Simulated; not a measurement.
# Si4Os4Ho2, a composed functional: a self-consistent calculation at fixed positions

Program: an electronic-structure code (development build), plane waves with its own PAW datasets. The cell is strained, with displaced atoms. It was generated, and needn't be a real material.

## Input

Lengths are in Å, energies in eV and positions fractional. Keys for the starting density, mixing and convergence are left out.

```yaml
crystal:
  lattice:
    - [-2.015271, 2.054726, 4.761562]
    - [4.063907, -0.013778, 0.020115]
    - [1.987715, 5.986971, -4.697709]
  atoms:
    - { symbol: Si, position: [0.074318, 0.386283, 0.324963] }
    - { symbol: Si, position: [0.579229, 0.388182, 0.814052] }
    - { symbol: Si, position: [0.41356, 0.567967, 0.179866] }
    - { symbol: Si, position: [0.947002, 0.622369, 0.688273] }
    - { symbol: Os, position: [0.162626, 0.265743, 0.62877] }
    - { symbol: Os, position: [0.630629, 0.237876, 0.139093] }
    - { symbol: Os, position: [0.374355, 0.790594, 0.886895] }
    - { symbol: Os, position: [0.839945, 0.730478, 0.372536] }
    - { symbol: Ho, position: [0.974431, 0.972799, 0.979159] }
    - { symbol: Ho, position: [0.527148, 0.97743, 0.507754] }
kpoints:
  mp_grid: { grid: [4, 5, 3], shift: [0.5, 0.0, 0.5] }
magnetization:
  spin_polarized: false
scf:
  occupations: { method: fermi_dirac, width: 0.0115 }
  lower_state_search: "off"
hamiltonian:
  pseudopotentials: { kind: paw }
  xc:
    exchange: { pbe: { weight: 1.0, kappa: 0.561, mu: 0.1606 } }
    correlation: pbe
basis:
  ecutwfc: 420
```

## Result

- Free energy: -70129.3024 eV per cell, -7012.9302 eV per atom (its zero depends on the PAW datasets)
- Energy extrapolated to zero smearing: -70129.2779 eV per cell
- Valence electrons: 122
- k-points at the start of the run: 30
- Spin: not polarised

Electrons near each atom are the smooth valence density's integral over a sphere (radii in Å: Si 1.40, Os 1.40, Ho 1.40). The spheres may overlap, only waves up to 11 Å⁻¹ are summed, and the values aren't ionic charges.

| Atom | Electrons |
|---|---|
| Si 1 | 4.30 |
| Si 2 | 4.38 |
| Si 3 | 4.56 |
| Si 4 | 4.31 |
| Os 5 | 15.34 |
| Os 6 | 15.29 |
| Os 7 | 15.36 |
| Os 8 | 15.26 |
| Ho 9 | 19.09 |
| Ho 10 | 19.11 |

Long-wave Fourier components of the smooth valence density, as its integral over the cell times exp(-iG·r), in electrons:

| h k l | d, Å | Re | Im |
|---|---|---|---|
| 0 0 1 | 7.364 | 0.00 | 2.05 |
| 1 0 0 | 5.017 | -3.99 | 5.53 |
| 1 0 -1 | 4.755 | -15.4 | -3.17 |
| 0 1 0 | 3.750 | 26.1 | 4.16 |
| 1 0 1 | 3.724 | 30.5 | 1.14 |
| 1 -1 -1 | 3.723 | 19.7 | -6.53 |
| 0 0 2 | 3.682 | 24.5 | 2.65 |
| 1 -1 0 | 3.571 | 0.12 | 2.74 |
| 0 1 1 | 3.564 | 3.43 | 5.55 |
| 1 0 -2 | 3.418 | 2.70 | -2.68 |
| 0 1 -1 | 3.157 | 3.92 | -2.66 |
| 1 -1 -2 | 3.120 | -1.91 | 2.47 |
| 1 -1 1 | 2.868 | -5.07 | -2.90 |
| 0 1 2 | 2.848 | -4.96 | 10.5 |

This state isn't known to be the ground state.
